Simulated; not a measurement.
# In2Ag4Tm2, PBE +U: a self-consistent calculation at fixed positions

Program: an electronic-structure code (development build), plane waves with its own PAW datasets. The cell is strained, with displaced atoms. It was generated, and needn't be a real material.

## Input

Lengths are in Å, energies in eV and positions fractional. Keys for the starting density, mixing and convergence are left out.

```yaml
crystal:
  lattice:
    - [-3.367482, 6.660033, 3.440864]
    - [3.434154, 0.090558, 3.32642]
    - [3.41095, 3.294869, 0.113762]
  atoms:
    - { symbol: In, position: [0.009495, 0.004968, 0.987218] }
    - { symbol: In, position: [0.498633, 0.485125, 0.000867] }
    - { symbol: Ag, position: [0.135276, 0.383813, 0.249118] }
    - { symbol: Ag, position: [0.624392, 0.870409, 0.251524] }
    - { symbol: Ag, position: [0.377954, 0.14881, 0.721544] }
    - { symbol: Ag, position: [0.891748, 0.646505, 0.727742] }
    - { symbol: Tm, position: [0.244822, 0.763609, 0.499217], spin: 2.0 }
    - { symbol: Tm, position: [0.748278, 0.21857, 0.540487], spin: 2.0 }
kpoints:
  mp_grid: { grid: [3, 5, 5], shift: [0.0, 0.5, 0.5] }
magnetization:
  spin_polarized: true
scf:
  occupations: { method: gaussian, width: 0.0415 }
hamiltonian:
  pseudopotentials: { kind: paw }
  xc: pbe
  hubbard: { projectors: atomic, sites: [{ species: Tm, l: f, u_eff: 2.33 }] }
basis:
  ecutwfc: 420
```

## Result

- Free energy: -67381.2124 eV per cell, -8422.6516 eV per atom (its zero depends on the PAW datasets)
- Energy extrapolated to zero smearing: -67381.2054 eV per cell
- Valence electrons: 148
- k-points at the start of the run: 38
- Spin: collinear
- Total spin moment of the cell: about 2.7 μB

Electrons near each atom are the smooth valence density's integral over a sphere (radii in Å: In 1.40, Ag 1.40, Tm 1.40). The spheres may overlap, only waves up to 11 Å⁻¹ are summed, and the values aren't ionic charges. The spin moments are the program's own, from other spheres that don't overlap.

| Atom | Electrons | Spin moment, μB |
|---|---|---|
| In 1 | 11.66 | 0.00 |
| In 2 | 11.65 | 0.00 |
| Ag 3 | 18.28 | 0.00 |
| Ag 4 | 18.27 | 0.00 |
| Ag 5 | 18.26 | 0.00 |
| Ag 6 | 18.28 | 0.00 |
| Tm 7 | 21.09 | 1.36 |
| Tm 8 | 21.04 | 1.35 |

Long-wave Fourier components of the smooth valence density, as its integral over the cell times exp(-iG·r), in electrons:

| h k l | d, Å | Re | Im |
|---|---|---|---|
| 1 0 0 | 7.774 | 0.58 | -2.78 |
| 0 1 1 | 4.124 | 0.07 | 0.63 |
| 0 1 0 | 3.945 | 4.09 | -0.10 |
| 1 1 1 | 3.938 | -17.5 | 2.47 |
| 1 0 1 | 3.918 | -4.39 | 2.71 |
| 2 0 0 | 3.887 | -15.6 | -2.71 |
| 1 -1 0 | 3.793 | -14.1 | 0.30 |
| 0 0 1 | 3.759 | -21.4 | 4.67 |
| 1 -1 -1 | 3.405 | -4.48 | 4.06 |
| 1 1 0 | 3.295 | -4.03 | 9.30 |
| 2 0 1 | 3.287 | -4.49 | -2.16 |
| 2 1 1 | 3.112 | -0.56 | -4.99 |
| 2 -1 0 | 3.046 | -6.38 | -2.25 |
| 1 0 -1 | 3.022 | 3.84 | -1.70 |

This state isn't known to be the ground state. An open f shell has many self-consistent states, and a run often ends in a higher one.
